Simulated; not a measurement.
# S4Cs2Pd3, r2SCAN: a self-consistent calculation at fixed positions

Program: an electronic-structure code (development build), plane waves with its own PAW datasets. The cell is strained, with displaced atoms. It was generated, and needn't be a real material.

## Input

Lengths are in Å, energies in eV and positions fractional. Keys for the starting density, mixing and convergence are left out.

```yaml
crystal:
  lattice:
    - [3.199757, -0.050369, 5.307262]
    - [3.328555, -7.050396, -0.008829]
    - [3.359063, 0.006377, -5.399893]
  atoms:
    - { symbol: S, position: [0.56096, 0.207758, 0.224536] }
    - { symbol: S, position: [0.226828, 0.210136, 0.567407] }
    - { symbol: S, position: [0.439475, 0.781522, 0.777136] }
    - { symbol: S, position: [0.767012, 0.781183, 0.438293] }
    - { symbol: Cs, position: [0.173532, 0.66731, 0.170266] }
    - { symbol: Cs, position: [0.835483, 0.327, 0.841542] }
    - { symbol: Pd, position: [0.497344, 0.003504, 0.489898] }
    - { symbol: Pd, position: [0.99496, 0.003329, 0.495959] }
    - { symbol: Pd, position: [0.50405, 0.004467, 0.00214] }
kpoints:
  mp_grid: { grid: [4, 3, 4], shift: [0.0, 0.0, 0.5] }
magnetization:
  spin_polarized: false
scf:
  occupations: { method: fermi_dirac }
  lower_state_search: "off"
hamiltonian:
  pseudopotentials: { kind: paw }
  xc: r2scan
basis:
  ecutwfc: 500
```

## Result

- Free energy: -35960.2473 eV per cell, -3995.5830 eV per atom (its zero depends on the PAW datasets)
- Energy extrapolated to zero smearing: -35960.2470 eV per cell
- Valence electrons: 96
- k-points at the start of the run: 24
- Spin: not polarised

Electrons near each atom are the smooth valence density's integral over a sphere (radii in Å: S 1.32, Cs 1.40, Pd 1.40). The spheres may overlap, only waves up to 11 Å⁻¹ are summed, and the values aren't ionic charges.

| Atom | Electrons |
|---|---|
| S 1 | 5.52 |
| S 2 | 5.42 |
| S 3 | 5.34 |
| S 4 | 5.40 |
| Cs 5 | 6.68 |
| Cs 6 | 6.68 |
| Pd 7 | 17.55 |
| Pd 8 | 17.44 |
| Pd 9 | 17.41 |

Long-wave Fourier components of the smooth valence density, as the integral over the cell of the density times exp(-iG·r), in electrons:

| h k l | d, Å | Re | Im |
|---|---|---|---|
| 0 1 0 | 7.028 | 47.3 | -1.12 |
| 1 0 -1 | 5.352 | -13.1 | -0.71 |
| 0 1 1 | 5.265 | -16.2 | -1.69 |
| 0 0 1 | 5.243 | -16.2 | -1.65 |
| 1 1 0 | 5.168 | -16.3 | 0.63 |
| 1 0 0 | 5.108 | -16.9 | 0.49 |
| 1 1 -1 | 4.280 | -20.6 | -0.24 |
| 1 -1 -1 | 4.235 | -21.0 | -1.17 |
| 0 2 1 | 3.621 | -18.5 | -0.96 |
| 1 2 0 | 3.603 | -18.0 | 1.43 |
| 0 1 -1 | 3.599 | -18.3 | 1.18 |
| 1 -1 0 | 3.542 | -18.1 | 0.62 |
| 0 2 0 | 3.514 | 22.7 | -2.75 |
| 1 1 1 | 3.278 | 6.52 | 1.11 |

This state isn't known to be the ground state.
